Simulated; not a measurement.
# Lu2I2O2, a composed functional: a self-consistent calculation at fixed positions

Program: an electronic-structure code (development build), plane waves with its own PAW datasets. The cell is a known structure type with other elements put in, at an estimated volume, with no exact symmetry. It was generated, and needn't be a real material.

## Input

Lengths are in Å, energies in eV and positions fractional. Keys for the starting density, mixing and convergence are left out.

```yaml
crystal:
  lattice:
    - [3.70465682, -0.03000475, -0.10371024]
    - [-0.03000475, 3.7823318, 0.09815555]
    - [-0.24698665, 0.23375666, 9.12667501]
  atoms:
    - { symbol: Lu, position: [0.719252, 0.732359, 0.383451] }
    - { symbol: Lu, position: [0.255001, 0.254768, 0.60954] }
    - { symbol: I, position: [0.249106, 0.269031, 0.172748] }
    - { symbol: I, position: [0.759695, 0.680411, 0.818826] }
    - { symbol: O, position: [0.785126, 0.2373, 0.488224] }
    - { symbol: O, position: [0.222023, 0.743242, 0.481526] }
kpoints:
  mp_grid: { grid: [5, 5, 2], shift: [0.5, 0.0, 0.0] }
magnetization:
  spin_polarized: false
scf:
  occupations: { method: gaussian, width: 0.1723 }
  lower_state_search: "off"
hamiltonian:
  pseudopotentials: { kind: paw }
  xc: { exchange: { b88: 0.12, pbe: 0.88 }, correlation: pbe }
basis:
  ecutwfc: 420
```

## Result

- Free energy: -45649.0944 eV per cell, -7608.1824 eV per atom (its zero depends on the PAW datasets)
- Energy extrapolated to zero smearing: -45649.0944 eV per cell
- Valence electrons: 96
- k-points at the start of the run: 26
- Spin: not polarised

Electrons near each atom are the smooth valence density's integral over a sphere (radii in Å: Lu 1.40, I 1.40, O 0.95). The spheres may overlap, only waves up to 11 Å⁻¹ are summed, and the values aren't ionic charges.

| Atom | Electrons |
|---|---|
| Lu 1 | 23.40 |
| Lu 2 | 23.19 |
| I 3 | 15.19 |
| I 4 | 15.17 |
| O 5 | 5.87 |
| O 6 | 5.87 |

Long-wave Fourier components of the smooth valence density, as its integral over the cell times exp(-iG·r), in electrons:

| h k l | d, Å | Re | Im |
|---|---|---|---|
| 0 0 1 | 9.107 | -33.4 | -1.58 |
| 0 0 2 | 4.554 | 0.65 | 1.44 |
| 0 1 0 | 3.778 | -9.08 | -1.15 |
| 1 0 0 | 3.700 | -1.53 | -0.41 |
| 0 1 1 | 3.554 | 3.97 | -2.60 |
| 1 0 -1 | 3.495 | -1.79 | -2.20 |
| 0 1 -1 | 3.429 | -5.78 | 1.79 |
| 1 0 1 | 3.365 | 4.86 | 2.60 |
| 0 0 3 | 3.036 | -10.4 | -3.00 |
| 0 1 2 | 2.983 | -46.1 | -5.46 |
| 1 0 -2 | 2.951 | 49.7 | -0.33 |
| 0 1 -2 | 2.838 | 50.9 | 1.70 |
| 1 0 2 | 2.798 | -46.1 | -4.16 |
| 1 -1 0 | 2.662 | 40.6 | -1.20 |

This state isn't known to be the ground state.
